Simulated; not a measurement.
# Tl3Rh6, r2SCAN: a self-consistent calculation at fixed positions

Program: an electronic-structure code (development build), plane waves with its own PAW datasets. The cell is a known structure type with other elements put in, at an estimated volume. It was generated, and needn't be a real material.

## Input

Lengths are in Å, energies in eV and positions fractional. Keys for the starting density, mixing and convergence are left out.

```yaml
crystal:
  lattice:
    - [5.159784, 0.0, 0.0]
    - [-2.579892, 4.468508, 0.0]
    - [0.0, 0.0, 7.058165]
  atoms:
    - { symbol: Tl, position: [0.5, 0.0, 0.5] }
    - { symbol: Tl, position: [0.5, 0.5, 0.83333] }
    - { symbol: Tl, position: [0.0, 0.5, 0.16667] }
    - { symbol: Rh, position: [0.1599, 0.3198, 0.5] }
    - { symbol: Rh, position: [0.8401, 0.1599, 0.83333] }
    - { symbol: Rh, position: [0.6802, 0.8401, 0.16667] }
    - { symbol: Rh, position: [0.8401, 0.6802, 0.5] }
    - { symbol: Rh, position: [0.1599, 0.8401, 0.83333] }
    - { symbol: Rh, position: [0.3198, 0.1599, 0.16667] }
kpoints:
  mp_grid: { grid: [4, 4, 3], shift: [0.0, 0.0, 0.0] }
magnetization:
  spin_polarized: false
scf:
  occupations: { method: cold, width: 0.0164 }
  lower_state_search: "off"
hamiltonian:
  pseudopotentials: { kind: paw }
  xc: r2scan
basis:
  ecutwfc: 500
```

## Result

- Free energy: -72864.1125 eV per cell, -8096.0125 eV per atom (its zero depends on the PAW datasets)
- Energy extrapolated to zero smearing: -72864.1122 eV per cell
- Valence electrons: 141
- k-points at the start of the run: 8
- Spin: not polarised

Electrons near each atom are the smooth valence density's integral over a sphere (radii in Å: Tl 1.40, Rh 1.40). The spheres may overlap, only waves up to 11 Å⁻¹ are summed, and the values aren't ionic charges.

| Atom | Electrons |
|---|---|
| Tl 1 | 11.41 |
| Tl 2 | 11.41 |
| Tl 3 | 11.41 |
| Rh 4 | 16.10 |
| Rh 5 | 16.09 |
| Rh 6 | 16.09 |
| Rh 7 | 16.10 |
| Rh 8 | 16.09 |
| Rh 9 | 16.09 |

Long-wave Fourier components of the smooth valence density, as its integral over the cell times exp(-iG·r), in electrons:

| h k l | d, Å | Re | Im |
|---|---|---|---|
| 0 1 0 | 4.468 | 8.22 | 0.00 |
| 1 0 0 | 4.468 | 8.22 | 0.00 |
| 1 -1 0 | 4.468 | 8.22 | 0.00 |
| 0 1 1 | 3.776 | 7.18 | 0.00 |
| 0 1 -1 | 3.776 | 7.18 | 0.00 |
| 1 0 1 | 3.776 | -3.59 | 6.22 |
| 1 0 -1 | 3.776 | -3.59 | -6.22 |
| 1 -1 1 | 3.776 | -3.59 | -6.22 |
| 1 -1 -1 | 3.776 | -3.59 | 6.22 |
| 0 1 2 | 2.769 | -6.58 | 0.00 |
| 0 1 -2 | 2.769 | -6.58 | 0.00 |
| 1 0 2 | 2.769 | 3.29 | 5.70 |
| 1 0 -2 | 2.769 | 3.29 | -5.70 |
| 1 -1 2 | 2.769 | 3.29 | -5.70 |

This state isn't known to be the ground state.
